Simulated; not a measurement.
# Ti2N2Br2, PBEsol +U: a self-consistent calculation at fixed positions

Program: an electronic-structure code (development build), plane waves with its own PAW datasets. The cell matches entry 1537489 of the Crystallography Open Database, at 0.973 times its volume per atom.

## Input

Lengths are in Å, energies in eV and positions fractional. Keys for the starting density, mixing and convergence are left out.

```yaml
crystal:
  lattice:
    - [3.89130972, 0.0, 0.0]
    - [0.0, 3.31856283, 0.0]
    - [0.0, 0.0, 8.25627516]
  atoms:
    - { symbol: Ti, position: [0.0, 0.5, 0.08] }
    - { symbol: Ti, position: [0.5, 0.0, 0.92] }
    - { symbol: "N", position: [0.0, 0.0, 0.95] }
    - { symbol: "N", position: [0.5, 0.5, 0.05] }
    - { symbol: Br, position: [0.0, 0.0, 0.33] }
    - { symbol: Br, position: [0.5, 0.5, 0.67] }
kpoints:
  mp_grid: { grid: [5, 5, 2], shift: [0.0, 0.5, 0.0] }
magnetization:
  spin_polarized: false
scf:
  occupations: { method: fermi_dirac, width: 0.0272 }
  lower_state_search: "off"
hamiltonian:
  pseudopotentials: { kind: paw }
  xc: pbesol
  hubbard:
    projectors: all-electron-ortho-atomic
    sites: [{ species: Ti, l: d, u_eff: 2.97 }]
basis:
  ecutwfc: 420
```

## Result

- Free energy: -11180.8788 eV per cell, -1863.4798 eV per atom (its zero depends on the PAW datasets)
- Energy extrapolated to zero smearing: -11180.8788 eV per cell
- Valence electrons: 48
- k-points at the start of the run: 18
- Spin: not polarised

Electrons near each atom are the smooth valence density's integral over a sphere (radii in Å: Ti 1.40, N 1.02, Br 1.40). The spheres may overlap, only waves up to 11 Å⁻¹ are summed, and the values aren't ionic charges.

| Atom | Electrons |
|---|---|
| Ti 1 | 11.74 |
| Ti 2 | 11.74 |
| N 3 | 5.09 |
| N 4 | 5.09 |
| Br 5 | 6.08 |
| Br 6 | 6.08 |

Eigenvalues of the Hubbard occupation matrices (for one spin):

- Ti 1 3d: 0.17 0.19 0.20 0.32 0.36
- Ti 2 3d: 0.17 0.19 0.20 0.32 0.36

Long-wave Fourier components of the smooth valence density, as its integral over the cell times exp(-iG·r), in electrons:

| h k l | d, Å | Re | Im |
|---|---|---|---|
| 0 0 1 | 8.256 | 22.3 | 0.00 |
| 0 0 2 | 4.128 | 11.4 | 0.00 |
| 1 0 1 | 3.520 | 0.00 | -11.7 |
| 1 0 -1 | 3.520 | 0.00 | 11.7 |
| 0 1 1 | 3.079 | 0.00 | 3.90 |
| 0 1 -1 | 3.079 | 0.00 | -3.90 |
| 1 0 2 | 2.832 | 0.00 | -3.52 |
| 1 0 -2 | 2.832 | 0.00 | 3.52 |
| 0 0 3 | 2.752 | 9.60 | 0.00 |
| 0 1 2 | 2.586 | 0.00 | 17.7 |
| 0 1 -2 | 2.586 | 0.00 | -17.7 |
| 1 1 0 | 2.525 | -2.57 | 0.00 |
| 1 -1 0 | 2.525 | -2.57 | 0.00 |
| 1 1 1 | 2.415 | -6.60 | 0.00 |

This state isn't known to be the ground state.
